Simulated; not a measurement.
# Sr8Pd8In4, r2SCAN: a self-consistent calculation at fixed positions

Program: an electronic-structure code (development build), plane waves with its own PAW datasets. The cell is strained, with displaced atoms. It was generated, and needn't be a real material.

## Input

Lengths are in Å, energies in eV and positions fractional. Keys for the starting density, mixing and convergence are left out.

```yaml
crystal:
  lattice:
    - [5.205339, 8.732809, -0.106882]
    - [5.305124, -2.968735, 0.024711]
    - [1.990701, 0.071747, -8.010146]
  atoms:
    - { symbol: Sr, position: [0.244915, 0.446099, 0.651914] }
    - { symbol: Sr, position: [0.744152, 0.958057, 0.651621] }
    - { symbol: Sr, position: [0.387644, 0.892155, 0.858468] }
    - { symbol: Sr, position: [0.893355, 0.416035, 0.857024] }
    - { symbol: Sr, position: [0.248366, 0.043609, 0.349282] }
    - { symbol: Sr, position: [0.75283, 0.538743, 0.356441] }
    - { symbol: Sr, position: [0.093058, 0.61412, 0.158707] }
    - { symbol: Sr, position: [0.616257, 0.125459, 0.159371] }
    - { symbol: Pd, position: [0.122511, 0.121567, 0.0203] }
    - { symbol: Pd, position: [0.650122, 0.652629, 0.994546] }
    - { symbol: Pd, position: [0.004599, 0.724203, 0.507034] }
    - { symbol: Pd, position: [0.498015, 0.23094, 0.501913] }
    - { symbol: Pd, position: [0.380866, 0.358982, 0.990485] }
    - { symbol: Pd, position: [0.857637, 0.870524, 0.99132] }
    - { symbol: Pd, position: [0.512461, 0.773666, 0.48738] }
    - { symbol: Pd, position: [0.99995, 0.270602, 0.522119] }
    - { symbol: In, position: [0.063998, 0.932296, 0.741914] }
    - { symbol: In, position: [0.569805, 0.428045, 0.775287] }
    - { symbol: In, position: [0.441786, 0.52878, 0.255618] }
    - { symbol: In, position: [0.899254, 0.060742, 0.248947] }
kpoints:
  mp_grid: { grid: [2, 3, 3], shift: [0.5, 0.5, 0.5] }
magnetization:
  spin_polarized: false
scf:
  occupations: { method: fermi_dirac, width: 0.0712 }
  lower_state_search: "off"
hamiltonian:
  pseudopotentials: { kind: paw }
  xc: r2scan
basis:
  ecutwfc: 500
```

## Result

- Free energy: -106786.7438 eV per cell, -5339.3372 eV per atom (its zero depends on the PAW datasets)
- Energy extrapolated to zero smearing: -106786.6790 eV per cell
- Valence electrons: 276
- k-points at the start of the run: 9
- Spin: not polarised

Electrons near each atom are the smooth valence density's integral over a sphere (radii in Å: Sr 1.40, Pd 1.40, In 1.40). The spheres may overlap, only waves up to 11 Å⁻¹ are summed, and the values aren't ionic charges.

| Atom | Electrons |
|---|---|
| Sr 1 | 8.06 |
| Sr 2 | 8.08 |
| Sr 3 | 8.04 |
| Sr 4 | 8.10 |
| Sr 5 | 8.05 |
| Sr 6 | 8.09 |
| Sr 7 | 8.06 |
| Sr 8 | 8.13 |
| Pd 9 | 17.29 |
| Pd 10 | 17.42 |
| Pd 11 | 17.35 |
| Pd 12 | 17.37 |
| Pd 13 | 17.42 |
| Pd 14 | 17.43 |
| Pd 15 | 17.28 |
| Pd 16 | 17.35 |
| In 17 | 11.64 |
| In 18 | 11.68 |
| In 19 | 11.63 |
| In 20 | 11.60 |

Long-wave Fourier components of the smooth valence density, as its integral over the cell times exp(-iG·r), in electrons:

| h k l | d, Å | Re | Im |
|---|---|---|---|
| 1 0 0 | 10.065 | 0.31 | 8.44 |
| 0 0 1 | 8.005 | 0.68 | 1.37 |
| 1 0 1 | 6.737 | 0.32 | 7.41 |
| 0 1 0 | 5.954 | 1.49 | -1.57 |
| 1 0 -1 | 5.881 | -2.16 | 0.88 |
| 0 1 1 | 5.315 | -0.05 | -0.75 |
| 1 -1 0 | 5.127 | 61.1 | -4.70 |
| 1 1 0 | 5.121 | 9.70 | 5.92 |
| 2 0 0 | 5.033 | 57.5 | -1.71 |
| 1 1 1 | 4.887 | 5.48 | -2.39 |
| 2 0 1 | 4.554 | -38.0 | 7.18 |
| 1 -1 -1 | 4.533 | 39.4 | -2.94 |
| 0 1 -1 | 4.376 | 2.75 | 2.61 |
| 1 -1 1 | 4.130 | 53.6 | -2.57 |

This state isn't known to be the ground state.
